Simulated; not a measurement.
# Mo2Pt4Ge6, r2SCAN: a self-consistent calculation at fixed positions

Program: an electronic-structure code (development build), plane waves with its own PAW datasets. The cell is a known structure type with other elements put in, then strained and with its atoms displaced. It was generated, and needn't be a real material.

## Input

Lengths are in Å, energies in eV and positions fractional. Keys for the starting density, mixing and convergence are left out.

```yaml
crystal:
  lattice:
    - [3.54083, 0.016545, -0.010033]
    - [0.043452, 9.374588, 0.061326]
    - [-0.015787, 0.036741, 5.671206]
  atoms:
    - { symbol: Mo, position: [0.079819, 0.651468, 0.968604] }
    - { symbol: Mo, position: [0.96918, 0.397495, 0.524518] }
    - { symbol: Pt, position: [0.497382, 0.028767, 0.033868] }
    - { symbol: Pt, position: [0.484551, 0.949853, 0.50289] }
    - { symbol: Pt, position: [0.008328, 0.305013, 0.064728] }
    - { symbol: Pt, position: [0.069762, 0.712809, 0.458943] }
    - { symbol: Ge, position: [0.467208, 0.252263, 0.682434] }
    - { symbol: Ge, position: [0.488259, 0.745661, 0.208154] }
    - { symbol: Ge, position: [0.552781, 0.440577, 0.14303] }
    - { symbol: Ge, position: [0.610321, 0.548751, 0.722296] }
    - { symbol: Ge, position: [0.967283, 0.117308, 0.359197] }
    - { symbol: Ge, position: [0.004764, 0.888676, 0.89802] }
kpoints:
  mp_grid: { grid: [5, 2, 3], shift: [0.0, 0.0, 0.5] }
magnetization:
  spin_polarized: false
scf:
  occupations: { method: fermi_dirac }
  lower_state_search: "off"
hamiltonian:
  pseudopotentials: { kind: paw }
  xc: r2scan
basis:
  ecutwfc: 500
```

## Result

- Free energy: -85896.5659 eV per cell, -7158.0472 eV per atom (its zero depends on the PAW datasets)
- Energy extrapolated to zero smearing: -85896.5086 eV per cell
- Valence electrons: 184
- k-points at the start of the run: 16
- Spin: not polarised

Electrons near each atom are the smooth valence density's integral over a sphere (radii in Å: Mo 1.40, Pt 1.40, Ge 1.40). The spheres may overlap, only waves up to 11 Å⁻¹ are summed, and the values aren't ionic charges.

| Atom | Electrons |
|---|---|
| Mo 1 | 13.31 |
| Mo 2 | 13.02 |
| Pt 3 | 17.22 |
| Pt 4 | 17.12 |
| Pt 5 | 17.47 |
| Pt 6 | 17.47 |
| Ge 7 | 13.20 |
| Ge 8 | 14.20 |
| Ge 9 | 13.83 |
| Ge 10 | 13.64 |
| Ge 11 | 13.23 |
| Ge 12 | 13.54 |

Long-wave Fourier components of the smooth valence density, as its integral over the cell times exp(-iG·r), in electrons:

| h k l | d, Å | Re | Im |
|---|---|---|---|
| 0 1 0 | 9.374 | -0.42 | 4.37 |
| 0 0 1 | 5.671 | 4.52 | -9.29 |
| 0 1 1 | 4.880 | -0.45 | -8.76 |
| 0 1 -1 | 4.824 | -3.32 | 3.74 |
| 0 2 0 | 4.687 | -1.49 | 7.08 |
| 0 2 1 | 3.636 | 0.99 | 11.8 |
| 0 2 -1 | 3.590 | 6.14 | -3.23 |
| 1 0 0 | 3.541 | -2.30 | -0.89 |
| 1 1 0 | 3.323 | 0.25 | -7.19 |
| 1 -1 0 | 3.302 | -16.9 | -6.49 |
| 0 3 0 | 3.125 | 24.1 | -5.30 |
| 1 0 -1 | 3.011 | 0.39 | 2.87 |
| 1 0 1 | 2.996 | -3.23 | -3.57 |
| 1 1 -1 | 2.868 | 22.3 | 7.60 |

This state isn't known to be the ground state.
